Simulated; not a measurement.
# O10Sr2CsTa3, a composed functional: a self-consistent calculation at fixed positions

Program: an electronic-structure code (development build), plane waves with its own PAW datasets. The cell is strained, with displaced atoms. It was generated, and needn't be a real material.

## Input

Lengths are in Å, energies in eV and positions fractional. Keys for the starting density, mixing and convergence are left out.

```yaml
crystal:
  lattice:
    - [3.936278, -0.000211, -0.000377]
    - [-0.000211, 3.937836, 0.000636]
    - [-0.001503, 0.002533, 15.689153]
  atoms:
    - { symbol: O, position: [0.009989, 0.503897, 0.259438] }
    - { symbol: O, position: [0.50195, 0.004263, 0.259759] }
    - { symbol: O, position: [0.006274, 0.49334, 0.744897] }
    - { symbol: O, position: [0.503652, 0.989702, 0.748419] }
    - { symbol: Sr, position: [0.502824, 0.501834, 0.142477] }
    - { symbol: Sr, position: [0.483993, 0.507778, 0.851609] }
    - { symbol: O, position: [0.005812, 0.002835, 0.3992] }
    - { symbol: O, position: [0.999202, 0.003862, 0.60181] }
    - { symbol: Cs, position: [0.505159, 0.507337, 0.501558] }
    - { symbol: Ta, position: [0.011538, 0.017725, 0.283248] }
    - { symbol: Ta, position: [0.007756, 0.996377, 0.716667] }
    - { symbol: O, position: [0.998869, 0.997522, 0.129465] }
    - { symbol: O, position: [0.988974, 0.004361, 0.871005] }
    - { symbol: O, position: [0.0, 0.49731, 0.999647] }
    - { symbol: O, position: [0.481867, 0.994619, 0.002314] }
    - { symbol: Ta, position: [0.988386, 0.983355, 0.000684] }
kpoints:
  mp_grid: { grid: [5, 5, 2], shift: [0.5, 0.5, 0.5] }
magnetization:
  spin_polarized: false
scf:
  occupations: { method: fermi_dirac }
  lower_state_search: "off"
hamiltonian:
  pseudopotentials: { kind: paw }
  xc: { exchange: { rpbe: 0.35, rpw86: 0.65 }, correlation: lyp }
basis:
  ecutwfc: 420
```

## Result

- Free energy: -48509.2662 eV per cell, -3031.8291 eV per atom (its zero depends on the PAW datasets)
- Energy extrapolated to zero smearing: -48509.2662 eV per cell
- Valence electrons: 128
- k-points at the start of the run: 25
- Spin: not polarised

Electrons near each atom are the smooth valence density's integral over a sphere (radii in Å: O 0.95, Sr 1.40, Cs 1.40, Ta 1.40). The spheres may overlap, only waves up to 11 Å⁻¹ are summed, and the values aren't ionic charges.

| Atom | Electrons |
|---|---|
| O 1 | 5.82 |
| O 2 | 5.81 |
| O 3 | 5.81 |
| O 4 | 5.81 |
| Sr 5 | 8.03 |
| Sr 6 | 8.07 |
| O 7 | 5.70 |
| O 8 | 5.71 |
| Cs 9 | 6.68 |
| Ta 10 | 11.88 |
| Ta 11 | 11.82 |
| O 12 | 5.73 |
| O 13 | 5.72 |
| O 14 | 5.85 |
| O 15 | 5.84 |
| Ta 16 | 11.90 |

Long-wave Fourier components of the smooth valence density, as the integral over the cell of the density times exp(-iG·r), in electrons:

| h k l | d, Å | Re | Im |
|---|---|---|---|
| 0 0 1 | 15.689 | 20.0 | 0.19 |
| 0 0 2 | 7.845 | -15.1 | 0.40 |
| 0 0 3 | 5.230 | 10.8 | -1.03 |
| 0 1 0 | 3.938 | 28.7 | 0.63 |
| 1 0 0 | 3.936 | 28.8 | -1.47 |
| 0 0 4 | 3.922 | 24.9 | -2.81 |
| 0 1 1 | 3.820 | -0.39 | 0.98 |
| 0 1 -1 | 3.819 | 1.97 | 1.48 |
| 1 0 -1 | 3.818 | 0.81 | 0.28 |
| 1 0 1 | 3.818 | 0.47 | 0.10 |
| 0 1 2 | 3.520 | -4.51 | 1.59 |
| 0 1 -2 | 3.519 | -5.31 | 1.26 |
| 1 0 -2 | 3.518 | -5.45 | 1.32 |
| 1 0 2 | 3.518 | -4.26 | 1.38 |

This state isn't known to be the ground state.
